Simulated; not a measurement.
# Na2Si6Os6, PBE: a self-consistent calculation at fixed positions

Program: an electronic-structure code (development build), plane waves with its own PAW datasets. The cell is a known structure type with other elements put in, at an estimated volume. It was generated, and needn't be a real material.

## Input

Lengths are in Å, energies in eV and positions fractional. Keys for the starting density, mixing and convergence are left out.

```yaml
crystal:
  lattice:
    - [3.451898, 0.0, 0.0]
    - [0.0, 7.999619, 0.0]
    - [0.0, 0.0, 9.831573]
  atoms:
    - { symbol: Na, position: [0.0, 0.37, 0.0012] }
    - { symbol: Na, position: [0.0, 0.63, 0.5012] }
    - { symbol: Si, position: [0.5, 0.18517, 0.41319] }
    - { symbol: Si, position: [0.5, 0.81483, 0.91319] }
    - { symbol: Si, position: [0.0, 0.70575, 0.22415] }
    - { symbol: Si, position: [0.0, 0.29425, 0.72415] }
    - { symbol: Si, position: [0.0, 0.00306, 0.14629] }
    - { symbol: Si, position: [0.0, 0.99694, 0.64629] }
    - { symbol: Os, position: [0.0, 0.2346, 0.277] }
    - { symbol: Os, position: [0.0, 0.7654, 0.777] }
    - { symbol: Os, position: [0.5, 0.0677, 0.0064] }
    - { symbol: Os, position: [0.5, 0.9323, 0.5064] }
    - { symbol: Os, position: [0.5, 0.6288, 0.0782] }
    - { symbol: Os, position: [0.5, 0.3712, 0.5782] }
kpoints:
  mp_grid: { grid: [5, 3, 2], shift: [0.0, 0.5, 0.0] }
magnetization:
  spin_polarized: false
scf:
  occupations: { method: cold, width: 0.0169 }
  lower_state_search: "off"
hamiltonian:
  pseudopotentials: { kind: paw }
  xc: pbe
basis:
  ecutwfc: 420
```

## Result

- Free energy: -75079.8600 eV per cell, -5362.8471 eV per atom (its zero depends on the PAW datasets)
- Energy extrapolated to zero smearing: -75079.8596 eV per cell
- Valence electrons: 138
- k-points at the start of the run: 12
- Spin: not polarised

Electrons near each atom are the smooth valence density's integral over a sphere (radii in Å: Na 1.40, Si 1.40, Os 1.40). The spheres may overlap, only waves up to 11 Å⁻¹ are summed, and the values aren't ionic charges.

| Atom | Electrons |
|---|---|
| Na 1 | 8.53 |
| Na 2 | 8.53 |
| Si 3 | 4.74 |
| Si 4 | 4.74 |
| Si 5 | 3.54 |
| Si 6 | 3.54 |
| Si 7 | 4.10 |
| Si 8 | 4.10 |
| Os 9 | 15.05 |
| Os 10 | 15.05 |
| Os 11 | 15.07 |
| Os 12 | 15.07 |
| Os 13 | 15.02 |
| Os 14 | 15.02 |

Long-wave Fourier components of the smooth valence density, as its integral over the cell times exp(-iG·r), in electrons:

| h k l | d, Å | Re | Im |
|---|---|---|---|
| 0 1 0 | 8.000 | 5.35 | 0.00 |
| 0 1 1 | 6.205 | -15.7 | 4.71 |
| 0 1 -1 | 6.205 | 15.7 | 4.71 |
| 0 0 2 | 4.916 | 27.6 | -17.2 |
| 0 1 2 | 4.188 | 0.84 | 10.6 |
| 0 1 -2 | 4.188 | 0.84 | -10.6 |
| 0 2 0 | 4.000 | -11.5 | 0.00 |
| 0 2 1 | 3.705 | -18.6 | -18.7 |
| 0 2 -1 | 3.705 | 18.6 | -18.7 |
| 1 0 0 | 3.452 | -3.92 | 0.00 |
| 1 1 0 | 3.169 | -10.8 | 0.00 |
| 1 -1 0 | 3.169 | -10.8 | 0.00 |
| 0 2 2 | 3.103 | 29.0 | -9.58 |
| 0 2 -2 | 3.103 | 29.0 | 9.58 |

This state isn't known to be the ground state.
